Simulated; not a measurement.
# Ti2Pr2Ge2, PBE: a self-consistent calculation at fixed positions

Program: an electronic-structure code (development build), plane waves with its own PAW datasets. The cell matches entry 1526895 of the Crystallography Open Database, at 0.981 times its volume per atom.

## Input

Lengths are in Å, energies in eV and positions fractional. Keys for the starting density, mixing and convergence are left out.

```yaml
crystal:
  lattice:
    - [4.091086, 0.0, 0.0]
    - [0.0, 4.091086, 0.0]
    - [0.0, 0.0, 7.82245]
  atoms:
    - { symbol: Ti, position: [0.75, 0.25, 0.0] }
    - { symbol: Ti, position: [0.25, 0.75, 0.0] }
    - { symbol: Pr, position: [0.25, 0.25, 0.65] }
    - { symbol: Pr, position: [0.75, 0.75, 0.35] }
    - { symbol: Ge, position: [0.25, 0.25, 0.222] }
    - { symbol: Ge, position: [0.75, 0.75, 0.778] }
kpoints:
  mp_grid: { grid: [5, 5, 3], shift: [0.5, 0.5, 0.5] }
magnetization:
  spin_polarized: false
scf:
  occupations: { method: fermi_dirac, width: 0.0776 }
  lower_state_search: "off"
hamiltonian:
  pseudopotentials: { kind: paw }
  xc: pbe
basis:
  ecutwfc: 420
```

## Result

- Free energy: -27460.9773 eV per cell, -4576.8296 eV per atom (its zero depends on the PAW datasets)
- Energy extrapolated to zero smearing: -27460.6812 eV per cell
- Valence electrons: 78
- k-points at the start of the run: 12
- Spin: not polarised

Electrons near each atom are the smooth valence density's integral over a sphere (radii in Å: Ti 1.40, Pr 1.40, Ge 1.40). The spheres may overlap, only waves up to 11 Å⁻¹ are summed, and the values aren't ionic charges.

| Atom | Electrons |
|---|---|
| Ti 1 | 10.96 |
| Ti 2 | 10.96 |
| Pr 3 | 10.45 |
| Pr 4 | 10.45 |
| Ge 5 | 13.18 |
| Ge 6 | 13.18 |

Long-wave Fourier components of the smooth valence density, as its integral over the cell times exp(-iG·r), in electrons:

| h k l | d, Å | Re | Im |
|---|---|---|---|
| 0 0 1 | 7.822 | 13.4 | 0.00 |
| 0 0 2 | 3.911 | -8.20 | 0.00 |
| 0 1 1 | 3.625 | -9.68 | 0.00 |
| 0 1 -1 | 3.625 | 9.68 | 0.00 |
| 1 0 1 | 3.625 | -9.68 | 0.00 |
| 1 0 -1 | 3.625 | 9.68 | 0.00 |
| 1 1 0 | 2.893 | -15.5 | 0.00 |
| 1 -1 0 | 2.893 | 15.5 | 0.00 |
| 0 1 2 | 2.827 | -16.0 | 0.00 |
| 0 1 -2 | 2.827 | 16.0 | 0.00 |
| 1 0 2 | 2.827 | -16.0 | 0.00 |
| 1 0 -2 | 2.827 | 16.0 | 0.00 |
| 1 1 1 | 2.713 | 15.7 | 0.00 |
| 1 1 -1 | 2.713 | 15.7 | 0.00 |

This state isn't known to be the ground state.
